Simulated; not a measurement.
# Ba2Cd2Sb2F2, PBE with spin-orbit coupling: a self-consistent calculation at fixed positions

Program: an electronic-structure code (development build), plane waves with its own PAW datasets. The cell is strained, with displaced atoms. It was generated, and needn't be a real material.

## Input

Lengths are in Å, energies in eV and positions fractional. Keys for the starting density, mixing and convergence are left out.

```yaml
crystal:
  lattice:
    - [4.6362, 0.00165, 0.042224]
    - [0.00165, 4.66772, 0.024618]
    - [0.08981, 0.052363, 9.868529]
  atoms:
    - { symbol: Ba, position: [0.246892, 0.251371, 0.350716] }
    - { symbol: Ba, position: [0.750724, 0.735657, 0.63895] }
    - { symbol: Cd, position: [0.254961, 0.741039, 0.999068] }
    - { symbol: Cd, position: [0.747077, 0.261286, 0.001064] }
    - { symbol: Sb, position: [0.244119, 0.271225, 0.817073] }
    - { symbol: Sb, position: [0.740418, 0.753105, 0.183158] }
    - { symbol: F, position: [0.243372, 0.760932, 0.499582] }
    - { symbol: F, position: [0.747532, 0.269451, 0.495963] }
kpoints:
  mp_grid: { grid: [4, 4, 2], shift: [0.5, 0.5, 0.0] }
magnetization:
  noncollinear: true
  spin_orbit: true
scf:
  occupations: { method: fermi_dirac, width: 0.0142 }
hamiltonian:
  pseudopotentials: { kind: paw_fr }
  xc: pbe
basis:
  ecutwfc: 420
```

## Result

- Free energy: -43022.4500 eV per cell, -5377.8062 eV per atom (its zero depends on the PAW datasets)
- Energy extrapolated to zero smearing: -43022.4500 eV per cell
- Valence electrons: 104
- k-points at the start of the run: 16
- Spin: spinor wavefunctions, with every site's spin moment under 0.01 μB

Electrons near each atom are the smooth valence density's integral over a sphere (radii in Å: Ba 1.40, Cd 1.40, Sb 1.40, F 0.96). The spheres may overlap, only waves up to 11 Å⁻¹ are summed, and the values aren't ionic charges.

| Atom | Electrons |
|---|---|
| Ba 1 | 7.33 |
| Ba 2 | 7.34 |
| Cd 3 | 18.72 |
| Cd 4 | 18.72 |
| Sb 5 | 13.18 |
| Sb 6 | 13.19 |
| F 7 | 6.69 |
| F 8 | 6.69 |

Long-wave Fourier components of the smooth valence density, as its integral over the cell times exp(-iG·r), in electrons:

| h k l | d, Å | Re | Im |
|---|---|---|---|
| 0 0 1 | 9.867 | 25.2 | -0.57 |
| 0 0 2 | 4.933 | 27.7 | 0.17 |
| 0 1 0 | 4.668 | -4.41 | 0.14 |
| 1 0 0 | 4.636 | -0.79 | 0.00 |
| 0 1 1 | 4.237 | 9.68 | -2.17 |
| 1 0 1 | 4.225 | 11.2 | 0.64 |
| 0 1 -1 | 4.202 | -13.4 | 1.63 |
| 1 0 -1 | 4.167 | -13.4 | -1.23 |
| 1 0 2 | 3.409 | 22.5 | 1.29 |
| 0 1 2 | 3.409 | 21.4 | -0.30 |
| 0 1 -2 | 3.373 | -23.8 | 1.30 |
| 1 0 -2 | 3.348 | -22.9 | -0.25 |
| 1 1 0 | 3.290 | 13.0 | -1.02 |
| 0 0 3 | 3.289 | 5.94 | 0.24 |

This state isn't known to be the ground state.
